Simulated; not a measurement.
# Ni2O2, r2SCAN: a self-consistent calculation at fixed positions

Program: an electronic-structure code (development build), plane waves with its own PAW datasets. The cell is a known structure type with other elements put in, at an estimated volume. It was generated, and needn't be a real material.

## Input

Lengths are in Å, energies in eV and positions fractional. Keys for the starting density, mixing and convergence are left out.

```yaml
crystal:
  lattice:
    - [1.943201, 1.943201, 3.886402]
    - [-1.943201, 1.943201, 0.0]
    - [1.943201, 1.943201, 0.0]
  atoms:
    - { symbol: Ni, position: [0.0, 0.0, 0.0], spin: -2.0 }
    - { symbol: Ni, position: [0.5, 0.5, 0.0], spin: -2.0 }
    - { symbol: O, position: [0.0, 0.5, 0.5], spin: 0.6 }
    - { symbol: O, position: [0.5, 0.0, 0.5], spin: 0.6 }
kpoints:
  mp_grid: { grid: [5, 7, 8], shift: [0.5, 0.5, 0.0] }
magnetization:
  spin_polarized: true
scf:
  occupations: { method: fermi_dirac }
  lower_state_search: "off"
hamiltonian:
  pseudopotentials: { kind: paw }
  xc: r2scan
basis:
  ecutwfc: 500
```

## Result

- Free energy: -12825.3878 eV per cell, -3206.3470 eV per atom (its zero depends on the PAW datasets)
- Valence electrons: 48
- Spin: collinear
- Total spin moment of the cell: about -3.9 μB

Electrons near each atom are the smooth valence density's integral over a sphere (radii in Å: Ni 1.38, O 0.95). The spheres may overlap, only waves up to 11 Å⁻¹ are summed, and the values aren't ionic charges. The spin moments are the program's own, from other spheres that don't overlap.

| Atom | Electrons | Spin moment, μB |
|---|---|---|
| Ni 1 | 18.76 | -1.60 |
| Ni 2 | 18.76 | -1.60 |
| O 3 | 5.97 | -0.31 |
| O 4 | 5.97 | -0.31 |

Long-wave Fourier components of the smooth valence density, as its integral over the cell times exp(-iG·r), in electrons:

| h k l | d, Å | Re | Im |
|---|---|---|---|
| 0 0 1 | 2.244 | 15.9 | 0.00 |
| 1 1 0 | 2.244 | 15.9 | 0.00 |
| 1 -1 0 | 2.244 | 15.9 | 0.00 |
| 2 0 1 | 2.244 | 15.9 | 0.00 |
| 1 1 1 | 1.943 | 26.5 | 0.00 |
| 1 -1 1 | 1.943 | 26.5 | 0.00 |
| 2 0 0 | 1.943 | 26.4 | 0.00 |
| 0 2 0 | 1.374 | 17.0 | 0.00 |
| 1 1 -1 | 1.374 | 17.0 | 0.00 |
| 1 -1 -1 | 1.374 | 17.0 | 0.00 |
| 2 0 2 | 1.374 | 17.0 | 0.00 |
| 3 1 1 | 1.374 | 17.0 | 0.00 |
| 3 -1 1 | 1.374 | 17.0 | 0.00 |
| 2 0 -1 | 1.172 | 9.00 | 0.00 |

This state isn't known to be the ground state.
